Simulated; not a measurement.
# Ir2, a composed functional: a self-consistent calculation at fixed positions

Program: an electronic-structure code (development build), plane waves with its own PAW datasets. The cell is a known structure type with other elements put in, then strained and with its atoms displaced. It was generated, and needn't be a real material.

## Input

Lengths are in Å, energies in eV and positions fractional. Keys for the starting density, mixing and convergence are left out.

```yaml
crystal:
  lattice:
    - [-2.022039, -0.03715, 2.038032]
    - [1.969498, -0.059606, 1.985491]
    - [-0.022456, 3.995322, -0.096756]
  atoms:
    - { symbol: Ir, position: [0.9687, 0.992682, 0.020466], spin: 1.0 }
    - { symbol: Ir, position: [0.513495, 0.518119, 0.46895], spin: 1.0 }
kpoints:
  mp_grid: { grid: [4, 4, 3], shift: [0, 0, 0] }
magnetization:
  spin_polarized: true
scf:
  occupations: { method: fermi_dirac, width: 0.1126 }
hamiltonian:
  pseudopotentials: { kind: paw }
  xc:
    exchange: pbe
    correlation: pbe
    exx: { coeff: 0.161, omega: 0.274 }
basis:
  ecutwfc: 420
```

## Result

The hybrid ran on the mesh above. Its free energy and density were then corrected to a 6×6×5 mesh, by adding the change that a PBE run showed between the two meshes.

- Free energy: -23872.1953 eV per cell, -11936.0976 eV per atom (its zero depends on the PAW datasets)
- Valence electrons: 34
- k-points at the start of the run: 26
- Spin: collinear, with every site's spin moment under 0.01 μB

Electrons near each atom are the smooth valence density's integral over a sphere (radii in Å: Ir 1.40). The spheres may overlap, only waves up to 11 Å⁻¹ are summed, and the values aren't ionic charges.

| Atom | Electrons |
|---|---|
| Ir 1 | 15.92 |
| Ir 2 | 15.92 |

Long-wave Fourier components of the smooth valence density, as its integral over the cell times exp(-iG·r), in electrons:

| h k l | d, Å | Re | Im |
|---|---|---|---|
| 0 0 1 | 3.992 | 0.13 | -4.00 |
| 1 0 0 | 2.870 | -0.15 | 2.66 |
| 0 1 0 | 2.795 | 0.05 | 1.47 |
| 1 0 -1 | 2.359 | 14.1 | 0.32 |
| 0 1 -1 | 2.336 | 14.1 | -0.95 |
| 1 0 1 | 2.302 | 14.1 | 1.27 |
| 0 1 1 | 2.245 | 13.6 | -0.01 |
| 1 1 0 | 2.010 | 11.1 | 0.24 |
| 0 0 2 | 1.996 | 10.7 | 0.71 |
| 1 -1 0 | 1.995 | 11.2 | 1.01 |
| 1 1 -1 | 1.831 | 0.04 | 3.57 |
| 1 -1 1 | 1.793 | 0.11 | -0.91 |
| 1 -1 -1 | 1.776 | -0.11 | 1.96 |
| 1 1 1 | 1.761 | -0.03 | 0.51 |

This state isn't known to be the ground state.
